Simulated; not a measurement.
# EuLaO2, PBE +U with spin-orbit coupling: a self-consistent calculation at fixed positions

Program: an electronic-structure code (development build), plane waves with its own PAW datasets. The cell is a known structure type with other elements put in, at an estimated volume. It was generated, and needn't be a real material.

## Input

Lengths are in Å, energies in eV and positions fractional. Keys for the starting density, mixing and convergence are left out.

```yaml
crystal:
  lattice:
    - [3.649723, 0.0, 0.0]
    - [-1.824862, 1.053586, 6.151924]
    - [1.824862, -3.160759, 0.0]
  atoms:
    - { symbol: Eu, position: [0.0, 0.0, 0.0] }
    - { symbol: La, position: [0.5, 0.5, 0.5] }
    - { symbol: O, position: [0.24, 0.72, 0.24] }
    - { symbol: O, position: [0.76, 0.28, 0.76] }
kpoints:
  mp_grid: { grid: [6, 3, 6], shift: [0.5, 0.0, 0.5] }
magnetization:
  noncollinear: true
  spin_orbit: true
scf:
  occupations: { method: cold, width: 0.1442 }
hamiltonian:
  pseudopotentials: { kind: paw_fr }
  xc: pbe
  hubbard:
    projectors: all-electron-ortho-atomic
    sites: [{ species: Eu, l: f, u_eff: 4.0 }]
basis:
  ecutwfc: 420
```

## Result

- Free energy: -16165.1609 eV per cell, -4041.2902 eV per atom (its zero depends on the PAW datasets)
- Energy extrapolated to zero smearing: -16165.1561 eV per cell
- Valence electrons: 40
- k-points at the start of the run: 33
- Spin: spinor wavefunctions, with every site's spin moment under 0.01 μB

Electrons near each atom are the smooth valence density's integral over a sphere (radii in Å: Eu 1.40, La 1.40, O 0.95). The spheres may overlap, only waves up to 11 Å⁻¹ are summed, and the values aren't ionic charges.

| Atom | Electrons |
|---|---|
| Eu 1 | 14.70 |
| La 2 | 8.35 |
| O 3 | 5.60 |
| O 4 | 5.60 |

Eigenvalues of the Hubbard occupation matrices (spin and orbital together):

- Eu 1 4f: 0.01 0.01 0.01 0.01 0.02 0.02 0.15 0.15 1.00 1.00 1.00 1.00 1.00 1.00

Long-wave Fourier components of the smooth valence density, as its integral over the cell times exp(-iG·r), in electrons:

| h k l | d, Å | Re | Im |
|---|---|---|---|
| 0 1 0 | 6.152 | 3.92 | 0.00 |
| 0 0 1 | 3.115 | 6.11 | 0.00 |
| 1 0 0 | 3.115 | 6.11 | 0.00 |
| 1 -1 1 | 3.115 | 6.12 | 0.00 |
| 0 2 0 | 3.076 | 5.60 | 0.00 |
| 0 1 -1 | 2.990 | 4.65 | 0.00 |
| 1 0 1 | 2.990 | 4.65 | 0.00 |
| 1 -1 0 | 2.990 | 4.65 | 0.00 |
| 0 1 1 | 2.608 | 19.3 | 0.00 |
| 1 1 0 | 2.608 | 19.3 | 0.00 |
| 1 -2 1 | 2.608 | 19.3 | 0.00 |
| 0 2 -1 | 2.401 | 7.41 | 0.00 |
| 1 1 1 | 2.401 | 7.42 | 0.00 |
| 1 -2 0 | 2.401 | 7.41 | 0.00 |

A later search on this cell and these settings reached a state 1637 meV per atom lower, so the state above isn't the ground state.
